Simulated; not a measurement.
# SnCs2I6, revPBE: a self-consistent calculation at fixed positions

Program: an electronic-structure code (development build), plane waves with its own PAW datasets. The cell matches entry 1010053 of the Crystallography Open Database, at 0.990 times its volume per atom.

## Input

Lengths are in Å, energies in eV and positions fractional. Keys for the starting density, mixing and convergence are left out.

```yaml
crystal:
  lattice:
    - [0.0, 5.79486909, 5.79486909]
    - [5.79486909, 0.0, 5.79486909]
    - [5.79486909, 5.79486909, 0.0]
  atoms:
    - { symbol: Sn, position: [0.0, 0.0, 0.0] }
    - { symbol: Cs, position: [0.25, 0.25, 0.25] }
    - { symbol: Cs, position: [0.75, 0.75, 0.75] }
    - { symbol: I, position: [0.755, 0.245, 0.245] }
    - { symbol: I, position: [0.245, 0.755, 0.245] }
    - { symbol: I, position: [0.245, 0.755, 0.755] }
    - { symbol: I, position: [0.755, 0.245, 0.755] }
    - { symbol: I, position: [0.245, 0.245, 0.755] }
    - { symbol: I, position: [0.755, 0.755, 0.245] }
kpoints:
  mp_grid: { grid: [3, 3, 3], shift: [0.0, 0.0, 0.0] }
magnetization:
  spin_polarized: false
scf:
  occupations: { method: fermi_dirac }
  lower_state_search: "off"
hamiltonian:
  pseudopotentials: { kind: paw }
  xc: revpbe
basis:
  ecutwfc: 420
```

## Result

- Free energy: -62509.9794 eV per cell, -6945.5533 eV per atom (its zero depends on the PAW datasets)
- Energy extrapolated to zero smearing: -62509.9664 eV per cell
- Valence electrons: 134
- k-points at the start of the run: 4
- Spin: not polarised

Electrons near each atom are the smooth valence density's integral over a sphere (radii in Å: Sn 1.40, Cs 1.40, I 1.40). The spheres may overlap, only waves up to 11 Å⁻¹ are summed, and the values aren't ionic charges.

| Atom | Electrons |
|---|---|
| Sn 1 | 12.15 |
| Cs 2 | 6.70 |
| Cs 3 | 6.70 |
| I 4 | 15.13 |
| I 5 | 15.13 |
| I 6 | 15.13 |
| I 7 | 15.13 |
| I 8 | 15.13 |
| I 9 | 15.13 |

Long-wave Fourier components of the smooth valence density, as its integral over the cell times exp(-iG·r), in electrons:

| h k l | d, Å | Re | Im |
|---|---|---|---|
| 0 1 0 | 6.691 | 15.0 | 0.00 |
| 1 0 0 | 6.691 | 15.0 | 0.00 |
| 1 1 1 | 6.691 | 15.0 | 0.00 |
| 0 0 1 | 6.691 | 15.0 | 0.00 |
| 0 1 1 | 5.795 | 27.9 | 0.00 |
| 1 0 1 | 5.795 | 27.9 | 0.00 |
| 1 1 0 | 5.795 | 27.9 | 0.00 |
| 1 2 1 | 4.098 | -5.73 | 0.00 |
| 2 1 1 | 4.098 | -5.73 | 0.00 |
| 0 1 -1 | 4.098 | -5.73 | 0.00 |
| 1 0 -1 | 4.098 | -5.73 | 0.00 |
| 1 1 2 | 4.098 | -5.73 | 0.00 |
| 1 -1 0 | 4.098 | -5.73 | 0.00 |
| 0 1 2 | 3.494 | 8.35 | 0.00 |

This state isn't known to be the ground state.
